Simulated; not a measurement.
# CPH3, r2SCAN: a self-consistent calculation at fixed positions

Program: an electronic-structure code (development build), plane waves with its own PAW datasets. The system is an isolated atom, molecule or cluster in a periodic box.

## Input

Lengths are in Å, energies in eV and positions fractional. Keys for the starting density, mixing and convergence are left out.

```yaml
crystal:
  lattice:
    - [11.17307, 0.0, 0.0]
    - [0.0, 11.467028, 0.0]
    - [0.0, 0.0, 10.82461]
  atoms:
    - { symbol: C, position: [0.481512074, 0.462492709, 0.532991807], spin: -1.0 }
    - { symbol: P, position: [0.55783678, 0.603948463, 0.532541185], spin: 1.0 }
    - { symbol: H, position: [0.408451848, 0.464164379, 0.593750854], spin: 0.0 }
    - { symbol: H, position: [0.539495989, 0.396051537, 0.560526266], spin: 0.0 }
    - { symbol: H, position: [0.591548152, 0.598031385, 0.406249146], spin: 0.0 }
kpoints:
  mp_grid: { grid: [1, 1, 1], shift: [0.0, 0.0, 0.0] }
magnetization:
  spin_polarized: true
scf:
  occupations: { method: gaussian, width: 0.1466 }
hamiltonian:
  pseudopotentials: { kind: paw }
  xc: r2scan
basis:
  ecutwfc: 500
```

## Result

- Free energy: -1055.8443 eV per cell, -211.1689 eV per atom (its zero depends on the PAW datasets)
- Energy extrapolated to zero smearing: -1055.8443 eV per cell
- Valence electrons: 12
- k-points at the start of the run: 1
- Spin: collinear
- Total spin moment of the cell: about 0.0 μB

Electrons near each atom are the smooth valence density's integral over a sphere (radii in Å: C 1.06, P 1.39, H 0.66). The spheres may overlap, only waves up to 11 Å⁻¹ are summed, and the values aren't ionic charges. The spin moments are the program's own, from other spheres that don't overlap.

| Atom | Electrons | Spin moment, μB |
|---|---|---|
| C 1 | 4.22 | -0.14 |
| P 2 | 4.70 | 0.08 |
| H 3 | 0.93 | 0.01 |
| H 4 | 0.92 | 0.02 |
| H 5 | 0.74 | -0.04 |

Long-wave Fourier components of the smooth valence density, as its integral over the cell times exp(-iG·r), in electrons:

| h k l | d, Å | Re | Im |
|---|---|---|---|
| 0 1 0 | 11.467 | -9.91 | 1.73 |
| 1 0 0 | 11.173 | -10.7 | 1.42 |
| 0 0 1 | 10.825 | -10.8 | 2.06 |
| 1 1 0 | 8.002 | 7.58 | -2.25 |
| 1 -1 0 | 8.002 | 10.2 | 0.46 |
| 0 1 1 | 7.872 | 9.11 | -3.23 |
| 0 1 -1 | 7.872 | 8.71 | 0.26 |
| 1 0 1 | 7.774 | 9.87 | -3.14 |
| 1 0 -1 | 7.774 | 9.43 | 0.63 |
| 1 1 1 | 6.435 | -7.31 | 3.49 |
| 1 1 -1 | 6.435 | -6.44 | 0.43 |
| 1 -1 1 | 6.435 | -9.22 | 1.30 |
| 1 -1 -1 | 6.435 | -9.10 | -2.03 |
| 0 2 0 | 5.734 | 5.32 | -1.65 |

This state isn't known to be the ground state.
